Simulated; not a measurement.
# Hg2Rb4, r2SCAN: a self-consistent calculation at fixed positions

Program: an electronic-structure code (development build), plane waves with its own PAW datasets. The cell is a known structure type with other elements put in, at an estimated volume. It was generated, and needn't be a real material.

## Input

Lengths are in Å, energies in eV and positions fractional. Keys for the starting density, mixing and convergence are left out.

```yaml
crystal:
  lattice:
    - [4.369152, 0.0, 0.0]
    - [0.0, 4.369152, 0.0]
    - [0.0, 0.0, 12.331475]
  atoms:
    - { symbol: Hg, position: [0.25, 0.75, 0.25] }
    - { symbol: Hg, position: [0.75, 0.25, 0.75] }
    - { symbol: Rb, position: [0.25, 0.25, 0.3915] }
    - { symbol: Rb, position: [0.25, 0.25, 0.8915] }
    - { symbol: Rb, position: [0.75, 0.75, 0.6085] }
    - { symbol: Rb, position: [0.75, 0.75, 0.1085] }
kpoints:
  mp_grid: { grid: [4, 4, 2], shift: [0.5, 0.5, 0.5] }
magnetization:
  spin_polarized: false
scf:
  occupations: { method: fermi_dirac }
  lower_state_search: "off"
hamiltonian:
  pseudopotentials: { kind: paw }
  xc: r2scan
basis:
  ecutwfc: 500
```

## Result

- Free energy: -40763.0045 eV per cell, -6793.8341 eV per atom (its zero depends on the PAW datasets)
- Energy extrapolated to zero smearing: -40762.9327 eV per cell
- Valence electrons: 76
- k-points at the start of the run: 3
- Spin: not polarised

Electrons near each atom are the smooth valence density's integral over a sphere (radii in Å: Hg 1.40, Rb 1.40). The spheres may overlap, only waves up to 11 Å⁻¹ are summed, and the values aren't ionic charges.

| Atom | Electrons |
|---|---|
| Hg 1 | 18.76 |
| Hg 2 | 18.76 |
| Rb 3 | 7.57 |
| Rb 4 | 7.57 |
| Rb 5 | 7.57 |
| Rb 6 | 7.57 |

Long-wave Fourier components of the smooth valence density, as its integral over the cell times exp(-iG·r), in electrons:

| h k l | d, Å | Re | Im |
|---|---|---|---|
| 0 0 2 | 6.166 | -29.9 | 0.00 |
| 0 1 1 | 4.118 | 30.9 | 0.00 |
| 0 1 -1 | 4.118 | -30.9 | 0.00 |
| 1 0 1 | 4.118 | -30.9 | 0.00 |
| 1 0 -1 | 4.118 | 30.9 | 0.00 |
| 0 1 2 | 3.565 | 19.4 | 0.00 |
| 0 1 -2 | 3.565 | -19.4 | 0.00 |
| 1 0 2 | 3.565 | 19.4 | 0.00 |
| 1 0 -2 | 3.565 | -19.4 | 0.00 |
| 1 1 0 | 3.090 | 8.19 | 0.00 |
| 1 -1 0 | 3.090 | -8.19 | 0.00 |
| 0 0 4 | 3.083 | 9.85 | 0.00 |
| 0 1 3 | 2.994 | -24.9 | 0.00 |
| 0 1 -3 | 2.994 | 24.9 | 0.00 |

This state isn't known to be the ground state.
